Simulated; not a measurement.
# P4Cu4Th2, PBE: a self-consistent calculation at fixed positions

Program: an electronic-structure code (development build), plane waves with its own PAW datasets. The cell is disordered. It was generated, and needn't be a real material.

## Input

Lengths are in Å, energies in eV and positions fractional. Keys for the starting density, mixing and convergence are left out.

```yaml
crystal:
  lattice:
    - [6.015862, -0.993531, -0.082236]
    - [-0.249233, 5.0545, -0.328974]
    - [-0.506036, 0.461167, 6.446062]
  atoms:
    - { symbol: P, position: [0.846065, 0.194533, 0.190967] }
    - { symbol: P, position: [0.769142, 0.119037, 0.650989] }
    - { symbol: P, position: [0.075469, 0.858372, 0.257393] }
    - { symbol: P, position: [0.075553, 0.97723, 0.588851] }
    - { symbol: Cu, position: [0.666031, 0.448295, 0.830114] }
    - { symbol: Cu, position: [0.942231, 0.502774, 0.495167] }
    - { symbol: Cu, position: [0.695143, 0.60705, 0.184167] }
    - { symbol: Cu, position: [0.929885, 0.90329, 0.922175] }
    - { symbol: Th, position: [0.209446, 0.475012, 0.966139] }
    - { symbol: Th, position: [0.426375, 0.712028, 0.505575] }
kpoints:
  mp_grid: { grid: [3, 4, 3], shift: [0.5, 0.5, 0.5] }
magnetization:
  spin_polarized: false
scf:
  occupations: { method: fermi_dirac }
  lower_state_search: "off"
hamiltonian:
  pseudopotentials: { kind: paw }
  xc: pbe
basis:
  ecutwfc: 420
```

## Result

- Free energy: -55990.2213 eV per cell, -5599.0221 eV per atom (its zero depends on the PAW datasets)
- Energy extrapolated to zero smearing: -55990.1247 eV per cell
- Valence electrons: 120
- k-points at the start of the run: 18
- Spin: not polarised

Electrons near each atom are the smooth valence density's integral over a sphere (radii in Å: P 1.39, Cu 1.40, Th 1.40). The spheres may overlap, only waves up to 11 Å⁻¹ are summed, and the values aren't ionic charges.

| Atom | Electrons |
|---|---|
| P 1 | 4.51 |
| P 2 | 4.93 |
| P 3 | 4.97 |
| P 4 | 4.84 |
| Cu 5 | 18.68 |
| Cu 6 | 18.86 |
| Cu 7 | 18.75 |
| Cu 8 | 18.99 |
| Th 9 | 8.53 |
| Th 10 | 8.63 |

Long-wave Fourier components of the smooth valence density, as its integral over the cell times exp(-iG·r), in electrons:

| h k l | d, Å | Re | Im |
|---|---|---|---|
| 0 0 1 | 6.448 | 9.02 | 6.99 |
| 1 0 0 | 5.931 | 21.4 | 36.8 |
| 0 1 0 | 4.958 | -32.6 | 19.0 |
| 1 0 -1 | 4.606 | -2.00 | 8.80 |
| 1 -1 0 | 4.271 | 15.6 | -20.5 |
| 1 0 1 | 4.159 | -3.81 | 12.6 |
| 0 1 -1 | 3.952 | -2.71 | -1.68 |
| 0 1 1 | 3.909 | 18.2 | 6.52 |
| 1 -1 -1 | 3.670 | 30.3 | -5.27 |
| 1 1 0 | 3.463 | 9.36 | -14.8 |
| 1 -1 1 | 3.461 | 38.3 | -7.38 |
| 0 0 2 | 3.224 | 10.0 | 11.4 |
| 1 1 -1 | 3.140 | 29.5 | -3.93 |
| 1 1 1 | 2.968 | 6.66 | 27.7 |

This state isn't known to be the ground state.
